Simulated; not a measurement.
# Ge4Sm2Ni2Pr3Au3, PBE: a self-consistent calculation at fixed positions

Program: an electronic-structure code (development build), plane waves with its own PAW datasets. The cell is a stack of two films. It was generated, and needn't be a real material.

## Input

Lengths are in Å, energies in eV and positions fractional. Keys for the starting density, mixing and convergence are left out.

```yaml
crystal:
  lattice:
    - [3.716607, 0.051258, -0.10667]
    - [-0.060908, -4.969378, 0.085158]
    - [-0.462955, -0.311038, 17.960436]
  atoms:
    - { symbol: Ge, position: [0.415775, 0.928473, 0.172453] }
    - { symbol: Ge, position: [0.421629, 0.424901, 0.094728] }
    - { symbol: Sm, position: [0.964909, 0.9562, 0.038742] }
    - { symbol: Sm, position: [0.930475, 0.469314, 0.232445] }
    - { symbol: Ge, position: [0.937428, 0.951684, 0.372986] }
    - { symbol: Ge, position: [0.401804, 0.477215, 0.360965] }
    - { symbol: Ni, position: [0.43725, 0.959678, 0.303907] }
    - { symbol: Ni, position: [0.898712, 0.450371, 0.417993] }
    - { symbol: Pr, position: [0.127662, 0.358816, 0.579351] }
    - { symbol: Pr, position: [0.100097, 0.843078, 0.735354] }
    - { symbol: Pr, position: [0.113741, 0.350167, 0.888177] }
    - { symbol: Au, position: [0.629746, 0.823893, 0.583731] }
    - { symbol: Au, position: [0.5811, 0.348457, 0.734916] }
    - { symbol: Au, position: [0.60554, 0.83767, 0.883893] }
kpoints:
  mp_grid: { grid: [5, 4, 1], shift: [0.5, 0.5, 0.5] }
magnetization:
  spin_polarized: false
scf:
  occupations: { method: fermi_dirac }
  lower_state_search: "off"
hamiltonian:
  pseudopotentials: { kind: paw }
  xc: pbe
basis:
  ecutwfc: 420
```

## Result

- Free energy: -105594.5944 eV per cell, -7542.4710 eV per atom (its zero depends on the PAW datasets)
- Energy extrapolated to zero smearing: -105593.0731 eV per cell
- Valence electrons: 220
- k-points at the start of the run: 10
- Spin: not polarised

Electrons near each atom are the smooth valence density's integral over a sphere (radii in Å: Ge 1.40, Sm 1.40, Ni 1.38, Pr 1.40, Au 1.40). The spheres may overlap, only waves up to 11 Å⁻¹ are summed, and the values aren't ionic charges.

| Atom | Electrons |
|---|---|
| Ge 1 | 12.93 |
| Ge 2 | 12.80 |
| Sm 3 | 13.71 |
| Sm 4 | 13.70 |
| Ge 5 | 13.07 |
| Ge 6 | 13.45 |
| Ni 7 | 17.91 |
| Ni 8 | 17.99 |
| Pr 9 | 10.40 |
| Pr 10 | 10.41 |
| Pr 11 | 10.42 |
| Au 12 | 17.83 |
| Au 13 | 17.87 |
| Au 14 | 17.88 |

Long-wave Fourier components of the smooth valence density, as its integral over the cell times exp(-iG·r), in electrons:

| h k l | d, Å | Re | Im |
|---|---|---|---|
| 0 0 1 | 17.932 | -11.8 | -18.1 |
| 0 0 2 | 8.966 | -21.1 | 17.2 |
| 0 0 3 | 5.977 | 16.1 | -6.53 |
| 0 1 0 | 4.966 | -0.24 | 9.58 |
| 0 1 1 | 4.827 | 15.4 | -0.63 |
| 0 1 -1 | 4.745 | 15.4 | 3.31 |
| 0 0 4 | 4.483 | -34.1 | -13.9 |
| 0 1 2 | 4.407 | -2.67 | 0.48 |
| 0 1 -2 | 4.284 | -1.26 | 6.37 |
| 0 1 3 | 3.884 | -11.6 | 20.4 |
| 0 1 -3 | 3.759 | 34.3 | -23.3 |
| 1 0 0 | 3.712 | -16.0 | 8.13 |
| 1 0 -1 | 3.674 | 5.16 | -6.72 |
| 1 0 1 | 3.597 | -21.2 | -14.0 |

This state isn't known to be the ground state.
